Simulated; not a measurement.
# S8Na12Au4, a composed functional: a self-consistent calculation at fixed positions

Program: an electronic-structure code (development build), plane waves with its own PAW datasets. The cell is a slab in vacuum. It was generated, and needn't be a real material.

## Input

Lengths are in Å, energies in eV and positions fractional. Keys for the starting density, mixing and convergence are left out.

```yaml
crystal:
  lattice:
    - [7.068193, 0.0, 0.0]
    - [-2.903706, 6.325898, 0.0]
    - [0.0, 0.0, 24.543583]
  atoms:
    - { symbol: S, position: [0.316381, 0.691695, 0.136196] }
    - { symbol: S, position: [0.61253, 0.37296, 0.375185] }
    - { symbol: S, position: [0.616096, 0.390351, 0.184876] }
    - { symbol: S, position: [0.924208, 0.063868, 0.425117] }
    - { symbol: S, position: [0.95172, 0.045569, 0.071953] }
    - { symbol: S, position: [0.246842, 0.713944, 0.310185] }
    - { symbol: S, position: [0.654115, 0.330824, 0.015308] }
    - { symbol: S, position: [0.96514, 0.03661, 0.248987] }
    - { symbol: Na, position: [0.37887, 0.345537, 0.09474] }
    - { symbol: Na, position: [0.684567, 0.031284, 0.336193] }
    - { symbol: Na, position: [0.733371, 0.829593, 0.155012] }
    - { symbol: Na, position: [0.067202, 0.506647, 0.407165] }
    - { symbol: Na, position: [0.264318, 0.439602, 0.227391] }
    - { symbol: Na, position: [0.593823, 0.147435, 0.471254] }
    - { symbol: Na, position: [0.900593, 0.392795, 0.106522] }
    - { symbol: Na, position: [0.197128, 0.057946, 0.350485] }
    - { symbol: Na, position: [0.5197, 0.917369, 0.043643] }
    - { symbol: Na, position: [0.841679, 0.607608, 0.28361] }
    - { symbol: Na, position: [0.303303, 0.979281, 0.214997] }
    - { symbol: Na, position: [0.606227, 0.643092, 0.453625] }
    - { symbol: Au, position: [0.121533, 0.869904, 0.09897] }
    - { symbol: Au, position: [0.434609, 0.55464, 0.34354] }
    - { symbol: Au, position: [0.803129, 0.228669, 0.217848] }
    - { symbol: Au, position: [0.111542, 0.895127, 0.459972] }
kpoints:
  mp_grid: { grid: [3, 3, 1], shift: [0.5, 0.0, 0.0] }
magnetization:
  spin_polarized: false
scf:
  occupations: { method: fermi_dirac, width: 0.016 }
  lower_state_search: "off"
hamiltonian:
  pseudopotentials: { kind: paw }
  xc: { exchange: { rpw86: 0.68, slater: 0.32 }, correlation: lda }
basis:
  ecutwfc: 420
```

## Result

- Free energy: -77951.4345 eV per cell, -3247.9764 eV per atom (its zero depends on the PAW datasets)
- Energy extrapolated to zero smearing: -77951.4170 eV per cell
- Valence electrons: 232
- k-points at the start of the run: 5
- Spin: not polarised

Electrons near each atom are the smooth valence density's integral over a sphere (radii in Å: S 1.32, Na 1.40, Au 1.40). The spheres may overlap, only waves up to 11 Å⁻¹ are summed, and the values aren't ionic charges.

| Atom | Electrons |
|---|---|
| S 1 | 5.40 |
| S 2 | 5.47 |
| S 3 | 5.52 |
| S 4 | 5.42 |
| S 5 | 5.50 |
| S 6 | 5.53 |
| S 7 | 5.05 |
| S 8 | 5.52 |
| Na 9 | 8.31 |
| Na 10 | 8.30 |
| Na 11 | 8.37 |
| Na 12 | 8.30 |
| Na 13 | 8.34 |
| Na 14 | 8.22 |
| Na 15 | 8.35 |
| Na 16 | 8.34 |
| Na 17 | 8.26 |
| Na 18 | 8.30 |
| Na 19 | 8.31 |
| Na 20 | 8.24 |
| Au 21 | 18.06 |
| Au 22 | 18.12 |
| Au 23 | 18.14 |
| Au 24 | 17.86 |

Long-wave Fourier components of the smooth valence density, as its integral over the cell times exp(-iG·r), in electrons:

| h k l | d, Å | Re | Im |
|---|---|---|---|
| 0 0 1 | 24.544 | -8.88 | -152 |
| 0 0 2 | 12.272 | -6.68 | 0.22 |
| 0 0 3 | 8.181 | -12.4 | -52.5 |
| 1 0 0 | 6.424 | 3.91 | -2.04 |
| 0 1 0 | 6.326 | 14.5 | 3.55 |
| 1 0 1 | 6.215 | 0.80 | 0.85 |
| 1 0 -1 | 6.215 | 1.81 | 7.51 |
| 0 0 4 | 6.136 | -13.1 | 5.01 |
| 0 1 1 | 6.126 | 1.71 | -8.69 |
| 0 1 -1 | 6.126 | 5.90 | -8.27 |
| 1 -1 0 | 5.904 | -2.98 | -12.6 |
| 1 -1 1 | 5.740 | -9.53 | 2.76 |
| 1 -1 -1 | 5.740 | -14.2 | -0.06 |
| 1 0 2 | 5.691 | 4.02 | -18.8 |

This state isn't known to be the ground state.
